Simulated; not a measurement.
# Ba2CuBrO2, HSE06: a self-consistent calculation at fixed positions

Program: an electronic-structure code (development build), plane waves with its own PAW datasets. The cell is strained, with displaced atoms. It was generated, and needn't be a real material.

## Input

Lengths are in Å, energies in eV and positions fractional. Keys for the starting density, mixing and convergence are left out.

```yaml
crystal:
  lattice:
    - [4.37252, 0.165895, 0.030085]
    - [-2.042591, 3.640929, -0.005021]
    - [-2.06946, 1.18485, 9.844916]
  atoms:
    - { symbol: Ba, position: [0.769475, 0.252753, 0.240496] }
    - { symbol: Ba, position: [0.281009, 0.761725, 0.751179] }
    - { symbol: Cu, position: [0.523889, 0.500102, 0.502178], spin: 1.0 }
    - { symbol: Br, position: [0.0177, 0.000792, 0.001288] }
    - { symbol: O, position: [0.425694, 0.567331, 0.31289] }
    - { symbol: O, position: [0.528695, 0.42991, 0.687853] }
kpoints:
  mp_grid: { grid: [3, 3, 1], shift: [0, 0, 0] }
magnetization:
  spin_polarized: true
scf:
  occupations: { method: cold, width: 0.0877 }
hamiltonian:
  pseudopotentials: { kind: paw }
  xc: hse06
basis:
  ecutwfc: 420
```

## Result

The hybrid ran on the mesh above. Its free energy and density were then corrected to a 5×5×2 mesh, by adding the change that a PBE run showed between the two meshes.

- Free energy: -22459.8034 eV per cell, -3743.3006 eV per atom (its zero depends on the PAW datasets)
- Valence electrons: 58
- k-points at the start of the run: 5
- Spin: collinear, with every site's spin moment under 0.01 μB

Electrons near each atom are the smooth valence density's integral over a sphere (radii in Å: Ba 1.40, Cu 1.40, Br 1.40, O 0.95). The spheres may overlap, only waves up to 11 Å⁻¹ are summed, and the values aren't ionic charges.

| Atom | Electrons |
|---|---|
| Ba 1 | 7.37 |
| Ba 2 | 7.42 |
| Cu 3 | 18.96 |
| Br 4 | 6.15 |
| O 5 | 5.66 |
| O 6 | 5.71 |

Long-wave Fourier components of the smooth valence density, as its integral over the cell times exp(-iG·r), in electrons:

| h k l | d, Å | Re | Im |
|---|---|---|---|
| 0 0 1 | 9.856 | -15.9 | 0.22 |
| 0 0 2 | 4.928 | 1.46 | -1.16 |
| 1 0 0 | 3.868 | -21.9 | 0.53 |
| 1 0 -1 | 3.752 | 17.0 | 0.17 |
| 0 1 0 | 3.685 | -20.9 | -0.09 |
| 1 -1 -1 | 3.611 | -21.2 | 0.51 |
| 0 1 1 | 3.608 | 17.8 | -0.05 |
| 1 -1 0 | 3.544 | 17.5 | -0.74 |
| 1 0 1 | 3.466 | 28.2 | -3.98 |
| 0 1 -1 | 3.314 | 26.4 | -0.37 |
| 0 0 3 | 3.285 | -3.55 | 0.40 |
| 1 -1 -2 | 3.256 | 25.8 | -3.45 |
| 1 0 -2 | 3.231 | -7.59 | 2.25 |
| 0 1 2 | 3.153 | -9.10 | 0.36 |

This state isn't known to be the ground state.
